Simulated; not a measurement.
# Cl2K2Ti2O, PBE: a self-consistent calculation at fixed positions

Program: an electronic-structure code (development build), plane waves with its own PAW datasets. The cell is a known structure type with other elements put in, at an estimated volume. It was generated, and needn't be a real material.

## Input

Lengths are in Å, energies in eV and positions fractional. Keys for the starting density, mixing and convergence are left out.

```yaml
crystal:
  lattice:
    - [0.0, 4.374249, 0.0]
    - [4.374249, 0.0, 0.0]
    - [2.187124, 2.187124, -8.72086]
  atoms:
    - { symbol: Cl, position: [0.12149, 0.12149, 0.75702] }
    - { symbol: Cl, position: [0.87851, 0.87851, 0.24298] }
    - { symbol: K, position: [0.3188, 0.3188, 0.3624] }
    - { symbol: K, position: [0.6812, 0.6812, 0.6376] }
    - { symbol: Ti, position: [0.5, 0.0, 0.0] }
    - { symbol: Ti, position: [0.0, 0.5, 0.0] }
    - { symbol: O, position: [0.5, 0.5, 0.0] }
kpoints:
  mp_grid: { grid: [4, 4, 2], shift: [0.5, 0.5, 0.0] }
magnetization:
  spin_polarized: false
scf:
  occupations: { method: fermi_dirac }
  lower_state_search: "off"
hamiltonian:
  pseudopotentials: { kind: paw }
  xc: pbe
basis:
  ecutwfc: 420
```

## Result

- Free energy: -10805.3469 eV per cell, -1543.6210 eV per atom (its zero depends on the PAW datasets)
- Energy extrapolated to zero smearing: -10805.1698 eV per cell
- Valence electrons: 62
- k-points at the start of the run: 12
- Spin: not polarised

Electrons near each atom are the smooth valence density's integral over a sphere (radii in Å: Cl 1.28, K 1.40, Ti 1.40, O 0.95). The spheres may overlap, only waves up to 11 Å⁻¹ are summed, and the values aren't ionic charges.

| Atom | Electrons |
|---|---|
| Cl 1 | 6.17 |
| Cl 2 | 6.17 |
| K 3 | 7.84 |
| K 4 | 7.84 |
| Ti 5 | 10.72 |
| Ti 6 | 10.72 |
| O 7 | 5.62 |

Long-wave Fourier components of the smooth valence density, as its integral over the cell times exp(-iG·r), in electrons:

| h k l | d, Å | Re | Im |
|---|---|---|---|
| 0 0 1 | 8.721 | 18.1 | 0.00 |
| 0 0 2 | 4.360 | 11.5 | 0.00 |
| 0 1 0 | 4.243 | -3.35 | 0.00 |
| 0 1 1 | 4.243 | -3.35 | 0.00 |
| 1 0 0 | 4.243 | -3.35 | 0.00 |
| 1 0 1 | 4.243 | -3.35 | 0.00 |
| 0 1 2 | 3.495 | 0.53 | 0.00 |
| 0 1 -1 | 3.495 | 0.53 | 0.00 |
| 1 0 2 | 3.495 | 0.53 | 0.00 |
| 1 0 -1 | 3.495 | 0.53 | 0.00 |
| 1 1 1 | 3.093 | 7.42 | 0.00 |
| 1 -1 0 | 3.093 | 7.43 | 0.00 |
| 1 1 0 | 2.915 | -15.9 | 0.00 |
| 1 1 2 | 2.915 | -15.9 | 0.00 |

This state isn't known to be the ground state.
